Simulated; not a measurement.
# Sb, a composed functional: a self-consistent calculation at fixed positions

Program: an electronic-structure code (development build), plane waves with its own PAW datasets. The system is an isolated atom, molecule or cluster in a periodic box.

## Input

Lengths are in Å, energies in eV and positions fractional. Keys for the starting density, mixing and convergence are left out.

```yaml
crystal:
  lattice:
    - [10.502544, 0.0, 0.0]
    - [0.0, 9.615141, 0.0]
    - [0.0, 0.0, 8.884014]
  atoms:
    - { symbol: Sb, position: [0.096108, 0.252296, 0.944172] }
kpoints:
  mp_grid: { grid: [1, 1, 1], shift: [0.0, 0.0, 0.0] }
magnetization:
  spin_polarized: false
scf:
  occupations: { method: fermi_dirac }
  lower_state_search: "off"
hamiltonian:
  pseudopotentials: { kind: paw }
  xc: { exchange: { rpbe: 0.51, b88: 0.49 }, correlation: pbe }
basis:
  ecutwfc: 420
```

## Result

- Free energy: -6495.5680 eV per cell, -6495.5680 eV per atom (its zero depends on the PAW datasets)
- Energy extrapolated to zero smearing: -6495.3601 eV per cell
- Valence electrons: 15
- k-points at the start of the run: 1
- Spin: not polarised

Electrons near each atom are the smooth valence density's integral over a sphere (radii in Å: Sb 1.40). The spheres may overlap, only waves up to 11 Å⁻¹ are summed, and the values aren't ionic charges.

| Atom | Electrons |
|---|---|
| Sb 1 | 12.80 |

Long-wave Fourier components of the smooth valence density, as its integral over the cell times exp(-iG·r), in electrons:

| h k l | d, Å | Re | Im |
|---|---|---|---|
| 1 0 0 | 10.502 | 11.7 | -8.05 |
| 0 1 0 | 9.615 | -0.20 | -14.0 |
| 0 0 1 | 8.884 | 13.0 | 4.77 |
| 1 1 0 | 7.092 | -7.71 | -10.8 |
| 1 -1 0 | 7.092 | 7.39 | 11.1 |
| 1 0 1 | 6.783 | 12.7 | -3.30 |
| 1 0 -1 | 6.783 | 7.60 | -10.7 |
| 0 1 1 | 6.525 | 4.30 | -12.3 |
| 0 1 -1 | 6.525 | -4.66 | -12.2 |
| 1 1 1 | 5.543 | -3.28 | -12.0 |
| 1 1 -1 | 5.543 | -10.2 | -7.03 |
| 1 -1 1 | 5.543 | 2.93 | 12.1 |
| 1 -1 -1 | 5.543 | 10.0 | 7.32 |
| 2 0 0 | 5.251 | 4.32 | -11.4 |

This state isn't known to be the ground state.
